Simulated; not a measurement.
# F2Ti2I2, a composed functional: a self-consistent calculation at fixed positions

Program: an electronic-structure code (development build), plane waves with its own PAW datasets. The cell is a known structure type with other elements put in, at an estimated volume. It was generated, and needn't be a real material.

## Input

Lengths are in Å, energies in eV and positions fractional. Keys for the starting density, mixing and convergence are left out.

```yaml
crystal:
  lattice:
    - [4.02023639, 0.0, 0.0]
    - [0.0, 3.5856715, 0.0]
    - [0.0, 0.0, 9.13504571]
  atoms:
    - { symbol: F, position: [0.0, 0.0, 0.97], spin: 0.0 }
    - { symbol: F, position: [0.5, 0.5, 0.03], spin: 0.0 }
    - { symbol: Ti, position: [0.0, 0.5, 0.08], spin: 1.0 }
    - { symbol: Ti, position: [0.5, 0.0, 0.92], spin: -1.0 }
    - { symbol: I, position: [0.0, 0.0, 0.315], spin: 0.0 }
    - { symbol: I, position: [0.5, 0.5, 0.685], spin: 0.0 }
kpoints:
  mp_grid: { grid: [5, 5, 2], shift: [0, 0, 0] }
magnetization:
  spin_polarized: true
scf:
  occupations: { method: fermi_dirac }
hamiltonian:
  pseudopotentials: { kind: paw }
  xc: { exchange: pbe, correlation: pbe, exx: { coeff: 0.356 } }
basis:
  ecutwfc: 420
```

## Result

- Free energy: -21657.0580 eV per cell, -3609.5097 eV per atom (its zero depends on the PAW datasets)
- Energy extrapolated to zero smearing: -21657.0580 eV per cell
- Valence electrons: 72
- k-points at the start of the run: 18
- Spin: collinear
- Total spin moment of the cell: about 0.0 μB

Electrons near each atom are the smooth valence density's integral over a sphere (radii in Å: F 0.96, Ti 1.40, I 1.40). The spheres may overlap, only waves up to 11 Å⁻¹ are summed, and the values aren't ionic charges. The spin moments are the program's own, from other spheres that don't overlap.

| Atom | Electrons | Spin moment, μB |
|---|---|---|
| F 1 | 6.88 | 0.01 |
| F 2 | 6.88 | -0.01 |
| Ti 3 | 11.19 | 1.31 |
| Ti 4 | 11.19 | -1.31 |
| I 5 | 15.19 | 0.00 |
| I 6 | 15.19 | 0.00 |

Long-wave Fourier components of the smooth valence density, as its integral over the cell times exp(-iG·r), in electrons:

| h k l | d, Å | Re | Im |
|---|---|---|---|
| 0 0 1 | 9.135 | 20.2 | 0.00 |
| 0 0 2 | 4.567 | 3.17 | 0.00 |
| 1 0 1 | 3.680 | 0.00 | -27.7 |
| 1 0 -1 | 3.680 | 0.00 | 27.7 |
| 0 1 1 | 3.338 | 0.00 | -10.7 |
| 0 1 -1 | 3.338 | 0.00 | 10.7 |
| 0 0 3 | 3.045 | 29.4 | 0.00 |
| 1 0 2 | 3.018 | 0.00 | 6.16 |
| 1 0 -2 | 3.018 | 0.00 | -6.16 |
| 0 1 2 | 2.820 | 0.00 | 29.5 |
| 0 1 -2 | 2.820 | 0.00 | -29.5 |
| 1 1 0 | 2.676 | 14.9 | 0.00 |
| 1 -1 0 | 2.676 | 14.9 | 0.00 |
| 1 1 1 | 2.568 | -8.47 | 0.00 |

This state isn't known to be the ground state.
